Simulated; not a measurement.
# CdH2, CAM-B3LYP: a self-consistent calculation at fixed positions

Program: an electronic-structure code (development build), plane waves with its own PAW datasets. The system is an isolated atom, molecule or cluster in a periodic box.

## Input

Lengths are in Å, energies in eV and positions fractional. Keys for the starting density, mixing and convergence are left out.

```yaml
crystal:
  lattice:
    - [12.545652, 0.0, 0.0]
    - [0.0, 12.545652, 0.0]
    - [0.0, 0.0, 12.545652]
  atoms:
    - { symbol: Cd, position: [0.5, 0.5, 0.5] }
    - { symbol: H, position: [0.618245937, 0.5, 0.582030815] }
    - { symbol: H, position: [0.381754063, 0.5, 0.582030815] }
kpoints:
  mp_grid: { grid: [1, 1, 1], shift: [0, 0, 0] }
magnetization:
  spin_polarized: false
scf:
  occupations: { method: gaussian, width: 0.0164 }
hamiltonian:
  pseudopotentials: { kind: paw }
  xc: cam_b3lyp
basis:
  ecutwfc: 420
```

## Result

- Free energy: -8303.6914 eV per cell, -2767.8971 eV per atom (its zero depends on the PAW datasets)
- Valence electrons: 22
- k-points at the start of the run: 1
- Spin: not polarised

Electrons near each atom are the smooth valence density's integral over a sphere (radii in Å: Cd 1.40, H 0.66). The spheres may overlap, only waves up to 11 Å⁻¹ are summed, and the values aren't ionic charges.

| Atom | Electrons |
|---|---|
| Cd 1 | 18.67 |
| H 2 | 0.60 |
| H 3 | 0.60 |

Long-wave Fourier components of the smooth valence density, as its integral over the cell times exp(-iG·r), in electrons:

| h k l | d, Å | Re | Im |
|---|---|---|---|
| 0 0 1 | 12.546 | -21.2 | 1.24 |
| 0 1 0 | 12.546 | -21.4 | 0.00 |
| 1 0 0 | 12.546 | -20.7 | 0.00 |
| 0 1 1 | 8.871 | 20.7 | -1.19 |
| 0 1 -1 | 8.871 | 20.7 | 1.19 |
| 1 0 1 | 8.871 | 20.0 | -0.90 |
| 1 0 -1 | 8.871 | 20.0 | 0.90 |
| 1 1 0 | 8.871 | 20.2 | 0.00 |
| 1 -1 0 | 8.871 | 20.2 | 0.00 |
| 1 1 1 | 7.243 | -19.6 | 0.86 |
| 1 1 -1 | 7.243 | -19.6 | -0.86 |
| 1 -1 1 | 7.243 | -19.6 | 0.86 |
| 1 -1 -1 | 7.243 | -19.6 | -0.86 |
| 0 0 2 | 6.273 | 19.0 | -1.95 |

This state isn't known to be the ground state.
